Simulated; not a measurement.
# Al2H8Na2, a composed functional: a self-consistent calculation at fixed positions

Program: an electronic-structure code (development build), plane waves with its own PAW datasets. The cell is strained, with displaced atoms. It was generated, and needn't be a real material.

## Input

Lengths are in Å, energies in eV and positions fractional. Keys for the starting density, mixing and convergence are left out.

```yaml
crystal:
  lattice:
    - [0.062024, 4.864381, -0.018178]
    - [5.08593, 0.062024, -0.037927]
    - [2.616829, 2.483741, -5.836115]
  atoms:
    - { symbol: Al, position: [0.50719, 0.492189, 0.007288] }
    - { symbol: Al, position: [0.242119, 0.750138, 0.504464] }
    - { symbol: H, position: [0.318394, 0.907421, 0.653462] }
    - { symbol: H, position: [0.647372, 0.282496, 0.15657] }
    - { symbol: H, position: [0.029752, 0.429319, 0.660162] }
    - { symbol: H, position: [0.17966, 0.552675, 0.157179] }
    - { symbol: H, position: [0.426221, 0.332957, 0.852752] }
    - { symbol: H, position: [0.076669, 0.960013, 0.352668] }
    - { symbol: H, position: [0.708712, 0.8032, 0.857236] }
    - { symbol: H, position: [0.559941, 0.691185, 0.348179] }
    - { symbol: Na, position: [0.000192, 0.990174, 0.005198] }
    - { symbol: Na, position: [0.74321, 0.250081, 0.503388] }
kpoints:
  mp_grid: { grid: [4, 4, 3], shift: [0.5, 0.0, 0.0] }
magnetization:
  spin_polarized: false
scf:
  occupations: { method: fermi_dirac, width: 0.0541 }
  lower_state_search: "off"
hamiltonian:
  pseudopotentials: { kind: paw }
  xc: { exchange: { slater: 0.52, b88: 0.48 }, correlation: pbe }
basis:
  ecutwfc: 420
```

## Result

- Free energy: -4104.4119 eV per cell, -342.0343 eV per atom (its zero depends on the PAW datasets)
- Energy extrapolated to zero smearing: -4104.4119 eV per cell
- Valence electrons: 32
- k-points at the start of the run: 24
- Spin: not polarised

Electrons near each atom are the smooth valence density's integral over a sphere (radii in Å: Al 1.40, H 0.66, Na 1.40). The spheres may overlap, only waves up to 11 Å⁻¹ are summed, and the values aren't ionic charges.

| Atom | Electrons |
|---|---|
| Al 1 | 2.54 |
| Al 2 | 2.46 |
| H 3 | 0.66 |
| H 4 | 0.71 |
| H 5 | 0.66 |
| H 6 | 0.67 |
| H 7 | 0.64 |
| H 8 | 0.68 |
| H 9 | 0.68 |
| H 10 | 0.67 |
| Na 11 | 8.21 |
| Na 12 | 8.21 |

Long-wave Fourier components of the smooth valence density, as the integral over the cell of the density times exp(-iG·r), in electrons:

| h k l | d, Å | Re | Im |
|---|---|---|---|
| 0 0 1 | 5.808 | 0.05 | -0.17 |
| 0 1 1 | 4.683 | 5.53 | 5.63 |
| 0 1 0 | 4.633 | 5.42 | -5.10 |
| 1 0 1 | 4.497 | 5.63 | -5.65 |
| 1 0 0 | 4.475 | 5.18 | 5.49 |
| 1 1 1 | 3.559 | 0.05 | -0.01 |
| 1 -1 0 | 3.471 | 0.05 | -0.78 |
| 0 1 2 | 3.102 | 4.97 | -5.08 |
| 0 1 -1 | 3.059 | 4.98 | 5.74 |
| 1 1 2 | 3.055 | 14.6 | -0.09 |
| 1 0 2 | 3.039 | 5.13 | 4.97 |
| 1 0 -1 | 3.019 | 5.49 | -5.06 |
| 1 1 0 | 3.014 | 14.2 | 0.73 |
| 1 -1 -1 | 2.986 | 14.4 | 0.26 |

This state isn't known to be the ground state.
